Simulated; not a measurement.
# MoAs6CoSr2, r2SCAN: a self-consistent calculation at fixed positions

Program: an electronic-structure code (development build), plane waves with its own PAW datasets. The cell is a known structure type with other elements put in, at an estimated volume. It was generated, and needn't be a real material.

## Input

Lengths are in Å, energies in eV and positions fractional. Keys for the starting density, mixing and convergence are left out.

```yaml
crystal:
  lattice:
    - [0.0, 4.617774, 4.617774]
    - [4.617774, 0.0, 4.617774]
    - [4.617774, 4.617774, 0.0]
  atoms:
    - { symbol: Mo, position: [0.0, 0.0, 0.0] }
    - { symbol: As, position: [0.75, 0.25, 0.25] }
    - { symbol: As, position: [0.25, 0.75, 0.25] }
    - { symbol: As, position: [0.25, 0.75, 0.75] }
    - { symbol: As, position: [0.75, 0.25, 0.75] }
    - { symbol: As, position: [0.25, 0.25, 0.75] }
    - { symbol: As, position: [0.75, 0.75, 0.25] }
    - { symbol: Co, position: [0.5, 0.5, 0.5] }
    - { symbol: Sr, position: [0.25, 0.25, 0.25] }
    - { symbol: Sr, position: [0.75, 0.75, 0.75] }
kpoints:
  mp_grid: { grid: [4, 4, 4], shift: [0.0, 0.0, 0.0] }
magnetization:
  spin_polarized: false
scf:
  occupations: { method: fermi_dirac, width: 0.0261 }
  lower_state_search: "off"
hamiltonian:
  pseudopotentials: { kind: paw }
  xc: r2scan
basis:
  ecutwfc: 500
```

## Result

- Free energy: -46397.1748 eV per cell, -4639.7175 eV per atom (its zero depends on the PAW datasets)
- Energy extrapolated to zero smearing: -46397.1578 eV per cell
- Valence electrons: 141
- k-points at the start of the run: 8
- Spin: not polarised

Electrons near each atom are the smooth valence density's integral over a sphere (radii in Å: Mo 1.40, As 1.40, Co 1.39, Sr 1.40). The spheres may overlap, only waves up to 11 Å⁻¹ are summed, and the values aren't ionic charges.

| Atom | Electrons |
|---|---|
| Mo 1 | 13.51 |
| As 2 | 14.32 |
| As 3 | 14.32 |
| As 4 | 14.32 |
| As 5 | 14.32 |
| As 6 | 14.32 |
| As 7 | 14.32 |
| Co 8 | 17.39 |
| Sr 9 | 8.03 |
| Sr 10 | 8.03 |

Long-wave Fourier components of the smooth valence density, as its integral over the cell times exp(-iG·r), in electrons:

| h k l | d, Å | Re | Im |
|---|---|---|---|
| 0 0 1 | 5.332 | -3.92 | 0.00 |
| 0 1 0 | 5.332 | -3.92 | 0.00 |
| 1 0 0 | 5.332 | -3.92 | 0.00 |
| 1 1 1 | 5.332 | -3.92 | 0.00 |
| 0 1 1 | 4.618 | 36.8 | 0.00 |
| 1 0 1 | 4.618 | 36.8 | 0.00 |
| 1 1 0 | 4.618 | 36.8 | 0.00 |
| 0 1 -1 | 3.265 | 10.4 | 0.00 |
| 1 0 -1 | 3.265 | 10.4 | 0.00 |
| 1 1 2 | 3.265 | 10.4 | 0.00 |
| 1 2 1 | 3.265 | 10.4 | 0.00 |
| 1 -1 0 | 3.265 | 10.4 | 0.00 |
| 2 1 1 | 3.265 | 10.4 | 0.00 |
| 0 1 2 | 2.785 | -5.08 | 0.00 |

This state isn't known to be the ground state.
